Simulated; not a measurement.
# Ni2SrSb2, a composed functional: a self-consistent calculation at fixed positions

Program: an electronic-structure code (development build), plane waves with its own PAW datasets. The cell is strained, with displaced atoms. It was generated, and needn't be a real material.

## Input

Lengths are in Å, energies in eV and positions fractional. Keys for the starting density, mixing and convergence are left out.

```yaml
crystal:
  lattice:
    - [-0.003372, 4.307436, 0.003269]
    - [4.322924, -0.003372, -0.000109]
    - [2.159907, 2.148083, -5.217651]
  atoms:
    - { symbol: Ni, position: [0.760807, 0.275761, 0.486787] }
    - { symbol: Ni, position: [0.238043, 0.746016, 0.523517] }
    - { symbol: Sr, position: [0.010102, 0.01107, 0.988986] }
    - { symbol: Sb, position: [0.364558, 0.3825, 0.249318] }
    - { symbol: Sb, position: [0.635463, 0.617514, 0.75955] }
kpoints:
  mp_grid: { grid: [3, 3, 2], shift: [0, 0, 0] }
magnetization:
  spin_polarized: false
scf:
  occupations: { method: fermi_dirac }
hamiltonian:
  pseudopotentials: { kind: paw }
  xc: { preset: r2scan0, exx: 0.264 }
basis:
  ecutwfc: 500
```

## Result

The hybrid ran on the mesh above. Its free energy and density were then corrected to a 5×5×4 mesh, by adding the change that an r2SCAN run showed between the two meshes.

- Free energy: -28239.4093 eV per cell, -5647.8819 eV per atom (its zero depends on the PAW datasets)
- Valence electrons: 76
- k-points at the start of the run: 10
- Spin: not polarised

Electrons near each atom are the smooth valence density's integral over a sphere (radii in Å: Ni 1.38, Sr 1.40, Sb 1.40). The spheres may overlap, only waves up to 11 Å⁻¹ are summed, and the values aren't ionic charges.

| Atom | Electrons |
|---|---|
| Ni 1 | 17.83 |
| Ni 2 | 17.83 |
| Sr 3 | 8.12 |
| Sb 4 | 13.44 |
| Sb 5 | 13.46 |

Long-wave Fourier components of the smooth valence density, as the integral over the cell of the density times exp(-iG·r), in electrons:

| h k l | d, Å | Re | Im |
|---|---|---|---|
| 0 0 1 | 5.219 | -24.4 | 1.55 |
| 0 1 1 | 3.994 | -9.64 | 0.49 |
| 0 1 0 | 3.994 | -12.8 | -0.23 |
| 1 0 0 | 3.984 | -5.93 | -0.38 |
| 1 0 1 | 3.980 | -9.24 | 0.46 |
| 1 -1 0 | 3.054 | -5.08 | -1.98 |
| 1 1 1 | 3.049 | -4.94 | 1.90 |
| 0 1 2 | 2.711 | 18.8 | -0.83 |
| 0 1 -1 | 2.711 | 20.0 | -0.46 |
| 1 0 -1 | 2.709 | 11.0 | -0.38 |
| 1 0 2 | 2.705 | 9.71 | 0.00 |
| 1 -1 -1 | 2.637 | 28.0 | 2.40 |
| 1 -1 1 | 2.634 | 31.6 | 1.24 |
| 1 1 0 | 2.634 | 28.8 | -2.15 |

This state isn't known to be the ground state. Spin polarisation was switched off, and a magnetic state may lie much lower.
